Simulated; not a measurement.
# Ta2O6Ag2, r2SCAN: a self-consistent calculation at fixed positions

Program: an electronic-structure code (development build), plane waves with its own PAW datasets. The cell is disordered. It was generated, and needn't be a real material.

## Input

Lengths are in Å, energies in eV and positions fractional. Keys for the starting density, mixing and convergence are left out.

```yaml
crystal:
  lattice:
    - [4.297792, -0.168289, -0.392035]
    - [-0.337837, 4.624471, 0.259021]
    - [0.656691, -0.226041, 6.611514]
  atoms:
    - { symbol: Ta, position: [0.645979, 0.76643, 0.614498] }
    - { symbol: Ta, position: [0.147605, 0.732295, 0.27586] }
    - { symbol: O, position: [0.003745, 0.403462, 0.559202] }
    - { symbol: O, position: [0.052669, 0.942393, 0.944286] }
    - { symbol: O, position: [0.618856, 0.725641, 0.068464] }
    - { symbol: O, position: [0.545387, 0.253839, 0.71218] }
    - { symbol: O, position: [0.637009, 0.044608, 0.922245] }
    - { symbol: O, position: [0.038603, 0.21676, 0.336808] }
    - { symbol: Ag, position: [0.008997, 0.43255, 0.896819] }
    - { symbol: Ag, position: [0.561957, 0.27737, 0.214862] }
kpoints:
  mp_grid: { grid: [4, 4, 3], shift: [0.5, 0.5, 0.5] }
magnetization:
  spin_polarized: false
scf:
  occupations: { method: fermi_dirac }
  lower_state_search: "off"
hamiltonian:
  pseudopotentials: { kind: paw }
  xc: r2scan
basis:
  ecutwfc: 500
```

## Result

- Free energy: -38488.2014 eV per cell, -3848.8201 eV per atom (its zero depends on the PAW datasets)
- Energy extrapolated to zero smearing: -38488.1022 eV per cell
- Valence electrons: 100
- k-points at the start of the run: 24
- Spin: not polarised

Electrons near each atom are the smooth valence density's integral over a sphere (radii in Å: Ta 1.40, O 0.95, Ag 1.40). The spheres may overlap, only waves up to 11 Å⁻¹ are summed, and the values aren't ionic charges.

| Atom | Electrons |
|---|---|
| Ta 1 | 10.57 |
| Ta 2 | 10.67 |
| O 3 | 5.47 |
| O 4 | 5.44 |
| O 5 | 5.50 |
| O 6 | 5.49 |
| O 7 | 5.45 |
| O 8 | 5.52 |
| Ag 9 | 18.04 |
| Ag 10 | 18.08 |

Long-wave Fourier components of the smooth valence density, as its integral over the cell times exp(-iG·r), in electrons:

| h k l | d, Å | Re | Im |
|---|---|---|---|
| 0 0 1 | 6.647 | 13.4 | -5.07 |
| 0 1 0 | 4.612 | -11.3 | -11.3 |
| 1 0 0 | 4.289 | 3.95 | 10.5 |
| 0 1 1 | 3.817 | -4.34 | -6.66 |
| 0 1 -1 | 3.762 | 3.25 | -1.51 |
| 1 0 1 | 3.622 | -2.57 | 10.6 |
| 1 0 -1 | 3.586 | 9.96 | -6.52 |
| 1 -1 0 | 3.341 | -15.3 | -1.00 |
| 0 0 2 | 3.323 | -7.88 | 4.68 |
| 1 -1 -1 | 2.988 | 7.49 | -0.70 |
| 1 -1 1 | 2.982 | -20.2 | -3.95 |
| 1 1 0 | 2.973 | -8.15 | 4.85 |
| 1 1 1 | 2.732 | 7.36 | -14.5 |
| 0 1 2 | 2.716 | 7.87 | 10.8 |

This state isn't known to be the ground state.
